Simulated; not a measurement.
# HoCr3, PBE with spin-orbit coupling: a self-consistent calculation at fixed positions

Program: an electronic-structure code (development build), plane waves with its own PAW datasets. The cell is a known structure type with other elements put in, at an estimated volume. It was generated, and needn't be a real material.

## Input

Lengths are in Å, energies in eV and positions fractional. Keys for the starting density, mixing and convergence are left out.

```yaml
crystal:
  lattice:
    - [3.90732047, 0.0, 0.0]
    - [0.0, 3.90732047, 0.0]
    - [0.0, 0.0, 3.90732047]
  atoms:
    - { symbol: Ho, position: [0.0, 0.0, 0.0], spin: 4, spin_axis: [0.0, 0.0, 1.0] }
    - { symbol: Cr, position: [0.0, 0.5, 0.5], spin: -3, spin_axis: [0.0, 0.0, 1.0] }
    - { symbol: Cr, position: [0.5, 0.0, 0.5], spin: 3, spin_axis: [0.0, 0.0, 1.0] }
    - { symbol: Cr, position: [0.5, 0.5, 0.0], spin: -3, spin_axis: [0.0, 0.0, 1.0] }
kpoints:
  mp_grid: { grid: [5, 5, 5], shift: [0.0, 0.0, 0.0] }
magnetization:
  noncollinear: true
  spin_orbit: true
scf:
  occupations: { method: gaussian, width: 0.1432 }
hamiltonian:
  pseudopotentials: { kind: paw_fr }
  xc: pbe
basis:
  ecutwfc: 420
```

## Result

- Free energy: -21462.7247 eV per cell, -5365.6812 eV per atom (its zero depends on the PAW datasets)
- Energy extrapolated to zero smearing: -21462.6923 eV per cell
- Valence electrons: 63
- k-points at the start of the run: 27
- Spin: spinor wavefunctions
- Total spin moment of the cell: about (0.0, 0.0, 1.1) μB

Electrons near each atom are the smooth valence density's integral over a sphere (radii in Å: Ho 1.40, Cr 1.40). The spheres may overlap, only waves up to 11 Å⁻¹ are summed, and the values aren't ionic charges. The spin moments are the program's own, under a smooth weight round each atom that overlaps its neighbours', so an atom can show some of a neighbour's spin and they needn't add up to the total.

| Atom | Electrons | Spin moment (x, y, z), μB |
|---|---|---|
| Ho 1 | 19.44 | 0.00, 0.00, 3.40 |
| Cr 2 | 13.51 | 0.00, 0.00, -2.15 |
| Cr 3 | 13.51 | 0.00, 0.00, 2.20 |
| Cr 4 | 13.51 | 0.00, 0.00, -2.13 |

Long-wave Fourier components of the smooth valence density, as its integral over the cell times exp(-iG·r), in electrons:

| h k l | d, Å | Re | Im |
|---|---|---|---|
| 0 0 1 | 3.907 | 4.91 | 0.00 |
| 0 1 0 | 3.907 | 4.90 | 0.00 |
| 1 0 0 | 3.907 | 4.92 | 0.00 |
| 0 1 1 | 2.763 | 3.84 | 0.00 |
| 0 1 -1 | 2.763 | 3.84 | 0.00 |
| 1 0 1 | 2.763 | 3.87 | 0.00 |
| 1 0 -1 | 2.763 | 3.87 | 0.00 |
| 1 1 0 | 2.763 | 3.84 | 0.00 |
| 1 -1 0 | 2.763 | 3.84 | 0.00 |
| 1 1 1 | 2.256 | 32.9 | 0.00 |
| 1 1 -1 | 2.256 | 32.9 | 0.00 |
| 1 -1 1 | 2.256 | 32.9 | 0.00 |
| 1 -1 -1 | 2.256 | 32.9 | 0.00 |
| 0 0 2 | 1.954 | 28.3 | 0.00 |

A later search on this cell and these settings reached a state 18 meV per atom lower, so the state above isn't the ground state. An open f shell has many self-consistent states, and a run often ends in a higher one.
